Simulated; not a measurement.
# CN2, PBE: a self-consistent calculation at fixed positions

Program: an electronic-structure code (development build), plane waves with its own PAW datasets. The cell is a known structure type with other elements put in, then strained and with its atoms displaced. It was generated, and needn't be a real material.

## Input

Lengths are in Å, energies in eV and positions fractional. Keys for the starting density, mixing and convergence are left out.

```yaml
crystal:
  lattice:
    - [0.038036, 2.168302, 2.002284]
    - [2.214392, 0.034524, 2.005796]
    - [2.22258, 2.180002, 0.026335]
  atoms:
    - { symbol: C, position: [0.996267, 0.993738, 0.008283] }
    - { symbol: "N", position: [0.24854, 0.243063, 0.255805] }
    - { symbol: "N", position: [0.7419, 0.743886, 0.746416] }
kpoints:
  mp_grid: { grid: [7, 7, 7], shift: [0.5, 0.0, 0.0] }
magnetization:
  spin_polarized: false
scf:
  occupations: { method: fermi_dirac }
  lower_state_search: "off"
hamiltonian:
  pseudopotentials: { kind: paw }
  xc: pbe
basis:
  ecutwfc: 420
```

## Result

- Free energy: -1007.3496 eV per cell, -335.7832 eV per atom (its zero depends on the PAW datasets)
- Energy extrapolated to zero smearing: -1007.3303 eV per cell
- Valence electrons: 14
- k-points at the start of the run: 172
- Spin: not polarised

Electrons near each atom are the smooth valence density's integral over a sphere (radii in Å: C 1.06, N 1.02). The spheres may overlap, only waves up to 11 Å⁻¹ are summed, and the values aren't ionic charges.

| Atom | Electrons |
|---|---|
| C 1 | 3.76 |
| N 2 | 4.77 |
| N 3 | 4.77 |

Long-wave Fourier components of the smooth valence density, as its integral over the cell times exp(-iG·r), in electrons:

| h k l | d, Å | Re | Im |
|---|---|---|---|
| 1 1 1 | 2.473 | 1.90 | 0.04 |
| 0 0 1 | 2.431 | 1.47 | -0.08 |
| 0 1 0 | 2.422 | 1.63 | 0.06 |
| 1 0 0 | 2.417 | 1.50 | 0.04 |
| 0 1 1 | 2.199 | -3.30 | -0.17 |
| 1 0 1 | 2.156 | -3.25 | -0.14 |
| 1 1 0 | 1.991 | -3.01 | -0.22 |
| 1 1 2 | 1.556 | 2.78 | 0.10 |
| 1 -1 0 | 1.524 | 2.61 | -0.03 |
| 1 2 1 | 1.486 | 2.44 | 0.23 |
| 2 1 1 | 1.471 | 2.36 | 0.20 |
| 1 0 -1 | 1.466 | 2.33 | 0.10 |
| 0 1 -1 | 1.455 | 2.28 | 0.13 |
| 1 2 2 | 1.325 | 0.08 | -0.01 |

This state isn't known to be the ground state.
